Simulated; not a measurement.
# Li2CuO2, r2SCAN: a self-consistent calculation at fixed positions

Program: an electronic-structure code (development build), plane waves with its own PAW datasets. The cell matches entry 1006072 of the Crystallography Open Database, at 1.038 times its volume per atom.

## Input

Lengths are in Å, energies in eV and positions fractional. Keys for the starting density, mixing and convergence are left out.

```yaml
crystal:
  lattice:
    - [-1.85033901, 1.4481887, 4.74797209]
    - [1.85033901, -1.4481887, 4.74797209]
    - [1.85033901, 1.4481887, -4.74797209]
  atoms:
    - { symbol: Li, position: [0.2869, 0.7869, 0.5] }
    - { symbol: Li, position: [0.7131, 0.2131, 0.5] }
    - { symbol: Cu, position: [0.0, 0.5, 0.5] }
    - { symbol: O, position: [0.3577, 0.3577, 0.0] }
    - { symbol: O, position: [0.6423, 0.6423, 0.0] }
kpoints:
  mp_grid: { grid: [6, 5, 8], shift: [0.0, 0.5, 0.0] }
magnetization:
  spin_polarized: false
scf:
  occupations: { method: fermi_dirac, width: 0.057 }
  lower_state_search: "off"
hamiltonian:
  pseudopotentials: { kind: paw }
  xc: r2scan
basis:
  ecutwfc: 500
```

## Result

- Free energy: -8180.8744 eV per cell, -1636.1749 eV per atom (its zero depends on the PAW datasets)
- Energy extrapolated to zero smearing: -8180.8558 eV per cell
- Valence electrons: 37
- k-points at the start of the run: 122
- Spin: not polarised

Electrons near each atom are the smooth valence density's integral over a sphere (radii in Å: Li 1.40, Cu 1.40, O 0.95). The spheres may overlap, only waves up to 11 Å⁻¹ are summed, and the values aren't ionic charges.

| Atom | Electrons |
|---|---|
| Li 1 | 3.69 |
| Li 2 | 3.69 |
| Cu 3 | 18.91 |
| O 4 | 5.70 |
| O 5 | 5.70 |

Long-wave Fourier components of the smooth valence density, as its integral over the cell times exp(-iG·r), in electrons:

| h k l | d, Å | Re | Im |
|---|---|---|---|
| 1 1 -1 | 4.748 | 10.2 | 0.00 |
| 1 0 -1 | 3.448 | -20.5 | 0.00 |
| 0 1 0 | 3.448 | -20.5 | 0.00 |
| 0 1 -1 | 2.770 | 7.73 | 0.00 |
| 1 0 0 | 2.770 | 7.73 | 0.00 |
| 2 1 -2 | 2.405 | -8.25 | 0.00 |
| 1 2 -1 | 2.405 | -8.25 | 0.00 |
| 2 2 -2 | 2.374 | 8.13 | 0.00 |
| 0 0 1 | 2.281 | -8.65 | 0.00 |
| 1 -1 0 | 2.281 | -8.65 | 0.00 |
| 1 2 -2 | 2.137 | 20.0 | 0.00 |
| 2 1 -1 | 2.137 | 20.0 | 0.00 |
| 1 1 -2 | 2.056 | -10.3 | 0.00 |
| 1 1 0 | 2.056 | -10.3 | 0.00 |

This state isn't known to be the ground state.
